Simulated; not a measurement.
# S4SeIn2, a composed functional: a self-consistent calculation at fixed positions

Program: an electronic-structure code (development build), plane waves with its own PAW datasets. The cell is a known structure type with other elements put in, then strained and with its atoms displaced. It was generated, and needn't be a real material.

## Input

Lengths are in Å, energies in eV and positions fractional. Keys for the starting density, mixing and convergence are left out.

```yaml
crystal:
  lattice:
    - [4.01064, -0.075991, -0.028321]
    - [-2.07113, 3.301637, 0.036578]
    - [-2.118129, 1.208934, 12.463822]
  atoms:
    - { symbol: S, position: [0.440403, 0.543915, 0.381589] }
    - { symbol: S, position: [0.23336, 0.713828, 0.874486] }
    - { symbol: S, position: [0.828939, 0.084958, 0.629981] }
    - { symbol: S, position: [0.036291, 0.908401, 0.129417] }
    - { symbol: Se, position: [0.365043, 0.653554, 0.188588] }
    - { symbol: In, position: [0.199325, 0.88313, 0.473023] }
    - { symbol: In, position: [0.93561, 0.071078, 0.800698] }
kpoints:
  mp_grid: { grid: [5, 6, 2], shift: [0.5, 0.0, 0.5] }
magnetization:
  spin_polarized: false
scf:
  occupations: { method: fermi_dirac }
  lower_state_search: "off"
hamiltonian:
  pseudopotentials: { kind: paw }
  xc: { exchange: { b88: 0.7, rpw86: 0.3 }, correlation: pbesol }
basis:
  ecutwfc: 420
```

## Result

- Free energy: -20408.5018 eV per cell, -2915.5003 eV per atom (its zero depends on the PAW datasets)
- Energy extrapolated to zero smearing: -20408.4737 eV per cell
- Valence electrons: 66
- k-points at the start of the run: 30
- Spin: not polarised

Electrons near each atom are the smooth valence density's integral over a sphere (radii in Å: S 1.32, Se 1.40, In 1.40). The spheres may overlap, only waves up to 11 Å⁻¹ are summed, and the values aren't ionic charges.

| Atom | Electrons |
|---|---|
| S 1 | 5.47 |
| S 2 | 5.49 |
| S 3 | 5.50 |
| S 4 | 5.50 |
| Se 5 | 15.28 |
| In 6 | 11.46 |
| In 7 | 11.91 |

Long-wave Fourier components of the smooth valence density, as its integral over the cell times exp(-iG·r), in electrons:

| h k l | d, Å | Re | Im |
|---|---|---|---|
| 0 0 1 | 12.440 | -2.70 | -4.41 |
| 0 0 2 | 6.220 | -8.90 | 0.12 |
| 0 0 3 | 4.147 | -27.7 | -5.10 |
| 1 -1 -1 | 3.467 | 1.13 | 6.25 |
| 1 -1 0 | 3.405 | 0.68 | 13.2 |
| 1 0 0 | 3.342 | 4.46 | -15.4 |
| 1 0 -1 | 3.307 | 13.7 | -13.1 |
| 1 -1 -2 | 3.278 | -10.4 | -21.1 |
| 0 1 0 | 3.245 | 8.22 | 15.1 |
| 0 1 1 | 3.220 | 8.98 | 14.1 |
| 1 0 1 | 3.154 | -12.7 | 16.0 |
| 1 -1 1 | 3.128 | 1.94 | 11.3 |
| 0 0 4 | 3.110 | -2.52 | 9.68 |
| 1 0 -2 | 3.067 | 0.82 | -7.47 |

This state isn't known to be the ground state.
